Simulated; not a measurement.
# Mn4Ge4Er4, PBE: a self-consistent calculation at fixed positions

Program: an electronic-structure code (development build), plane waves with its own PAW datasets. The cell matches entry 1533946 of the Crystallography Open Database, at 0.971 times its volume per atom.

## Input

Lengths are in Å, energies in eV and positions fractional. Keys for the starting density, mixing and convergence are left out.

```yaml
crystal:
  lattice:
    - [6.90998, 0.0, 0.0]
    - [0.0, 4.03866, 0.0]
    - [0.0, 0.0, 8.010983]
  atoms:
    - { symbol: Mn, position: [0.1377, 0.25, 0.0574] }
    - { symbol: Mn, position: [0.3623, 0.75, 0.5574] }
    - { symbol: Mn, position: [0.6377, 0.25, 0.4426] }
    - { symbol: Mn, position: [0.8623, 0.75, 0.9426] }
    - { symbol: Ge, position: [0.269, 0.25, 0.3756] }
    - { symbol: Ge, position: [0.231, 0.75, 0.8756] }
    - { symbol: Ge, position: [0.769, 0.25, 0.1244] }
    - { symbol: Ge, position: [0.731, 0.75, 0.6244] }
    - { symbol: Er, position: [0.0276, 0.25, 0.678] }
    - { symbol: Er, position: [0.4724, 0.75, 0.178] }
    - { symbol: Er, position: [0.5276, 0.25, 0.822] }
    - { symbol: Er, position: [0.9724, 0.75, 0.322] }
kpoints:
  mp_grid: { grid: [3, 5, 3], shift: [0.5, 0.5, 0.0] }
magnetization:
  spin_polarized: false
scf:
  occupations: { method: fermi_dirac }
  lower_state_search: "off"
hamiltonian:
  pseudopotentials: { kind: paw }
  xc: pbe
basis:
  ecutwfc: 420
```

## Result

- Free energy: -81122.0900 eV per cell, -6760.1742 eV per atom (its zero depends on the PAW datasets)
- Energy extrapolated to zero smearing: -81120.8181 eV per cell
- Valence electrons: 204
- k-points at the start of the run: 12
- Spin: not polarised

Electrons near each atom are the smooth valence density's integral over a sphere (radii in Å: Mn 1.40, Ge 1.40, Er 1.40). The spheres may overlap, only waves up to 11 Å⁻¹ are summed, and the values aren't ionic charges.

| Atom | Electrons |
|---|---|
| Mn 1 | 14.41 |
| Mn 2 | 14.41 |
| Mn 3 | 14.41 |
| Mn 4 | 14.41 |
| Ge 5 | 13.14 |
| Ge 6 | 13.14 |
| Ge 7 | 13.14 |
| Ge 8 | 13.14 |
| Er 9 | 20.04 |
| Er 10 | 20.04 |
| Er 11 | 20.04 |
| Er 12 | 20.04 |

Long-wave Fourier components of the smooth valence density, as its integral over the cell times exp(-iG·r), in electrons:

| h k l | d, Å | Re | Im |
|---|---|---|---|
| 1 0 1 | 5.232 | 3.75 | 0.00 |
| 1 0 -1 | 5.232 | 3.75 | 0.00 |
| 0 0 2 | 4.005 | -5.40 | 0.00 |
| 0 1 1 | 3.606 | 11.8 | 0.00 |
| 0 1 -1 | 3.606 | -11.8 | 0.00 |
| 1 0 2 | 3.465 | 10.4 | 0.00 |
| 1 0 -2 | 3.465 | -10.4 | 0.00 |
| 2 0 0 | 3.455 | 11.6 | 0.00 |
| 1 1 1 | 3.197 | 2.02 | 0.00 |
| 1 1 -1 | 3.197 | 2.02 | 0.00 |
| 1 -1 1 | 3.197 | -2.02 | 0.00 |
| 1 -1 -1 | 3.197 | -2.02 | 0.00 |
| 2 0 1 | 3.172 | 10.2 | 0.00 |
| 2 0 -1 | 3.172 | -10.2 | 0.00 |

This state isn't known to be the ground state.
